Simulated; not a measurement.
# Li12P4, LDA: a self-consistent calculation at fixed positions

Program: an electronic-structure code (development build), plane waves with its own PAW datasets. The cell is a slab in vacuum. It was generated, and needn't be a real material.

## Input

Lengths are in Å, energies in eV and positions fractional. Keys for the starting density, mixing and convergence are left out.

```yaml
crystal:
  lattice:
    - [4.268987, 0.0, 0.0]
    - [2.136287, -3.701612, 0.0]
    - [0.0, 0.0, 29.15638925]
  atoms:
    - { symbol: Li, position: [0.049687, 0.953428, 0.47648497] }
    - { symbol: Li, position: [0.006523, 0.036833, 0.74006224] }
    - { symbol: Li, position: [0.044639, 0.017265, 0.34774164] }
    - { symbol: Li, position: [0.995743, 0.038169, 0.60377152] }
    - { symbol: Li, position: [0.706757, 0.641836, 0.30007071] }
    - { symbol: Li, position: [0.758965, 0.603503, 0.56191076] }
    - { symbol: Li, position: [0.333675, 0.376215, 0.42939562] }
    - { symbol: Li, position: [0.305926, 0.361406, 0.69873131] }
    - { symbol: Li, position: [0.687737, 0.670828, 0.38522924] }
    - { symbol: Li, position: [0.698147, 0.680415, 0.65007884] }
    - { symbol: Li, position: [0.27937, 0.422389, 0.25993776] }
    - { symbol: Li, position: [0.364994, 0.349991, 0.51638547] }
    - { symbol: P, position: [0.726239, 0.669439, 0.47989259] }
    - { symbol: P, position: [0.696824, 0.596213, 0.73953148] }
    - { symbol: P, position: [0.353725, 0.276776, 0.33687038] }
    - { symbol: P, position: [0.357788, 0.320301, 0.60959675] }
kpoints:
  mp_grid: { grid: [5, 5, 1], shift: [0.0, 0.0, 0.0] }
magnetization:
  spin_polarized: false
scf:
  occupations: { method: fermi_dirac }
hamiltonian:
  pseudopotentials: { kind: paw }
  xc: lda
basis:
  ecutwfc: 420
efield:
  axis: 3
  dipole_correction: true
```

## Result

- Free energy: -5330.5235 eV per cell, -333.1577 eV per atom (its zero depends on the PAW datasets)
- Energy extrapolated to zero smearing: -5330.4212 eV per cell
- Valence electrons: 56
- k-points at the start of the run: 13
- Spin: not polarised

Electrons near each atom are the smooth valence density's integral over a sphere (radii in Å: Li 1.40, P 1.39). The spheres may overlap, only waves up to 11 Å⁻¹ are summed, and the values aren't ionic charges.

| Atom | Electrons |
|---|---|
| Li 1 | 2.99 |
| Li 2 | 3.00 |
| Li 3 | 3.05 |
| Li 4 | 2.95 |
| Li 5 | 2.72 |
| Li 6 | 2.82 |
| Li 7 | 2.66 |
| Li 8 | 2.75 |
| Li 9 | 2.69 |
| Li 10 | 2.74 |
| Li 11 | 2.61 |
| Li 12 | 2.78 |
| P 13 | 4.47 |
| P 14 | 4.27 |
| P 15 | 4.52 |
| P 16 | 4.43 |

Long-wave Fourier components of the smooth valence density, as its integral over the cell times exp(-iG·r), in electrons:

| h k l | d, Å | Re | Im |
|---|---|---|---|
| 0 0 1 | 29.156 | -33.3 | 2.79 |
| 0 0 2 | 14.578 | -3.03 | 0.61 |
| 0 0 3 | 9.719 | 10.0 | -2.54 |
| 0 0 4 | 7.289 | 3.15 | -2.42 |
| 0 0 5 | 5.831 | -5.95 | 4.49 |
| 0 0 6 | 4.859 | -0.65 | 3.19 |
| 0 0 7 | 4.165 | -0.53 | -10.7 |
| 0 1 0 | 3.702 | -7.64 | -1.07 |
| 1 1 0 | 3.699 | -5.89 | -0.24 |
| 1 0 0 | 3.697 | -1.86 | 0.35 |
| 0 1 1 | 3.672 | 3.59 | 0.58 |
| 0 1 -1 | 3.672 | 4.31 | -0.12 |
| 1 1 1 | 3.670 | 6.48 | 1.07 |
| 1 1 -1 | 3.670 | 1.38 | -2.47 |

This state isn't known to be the ground state.
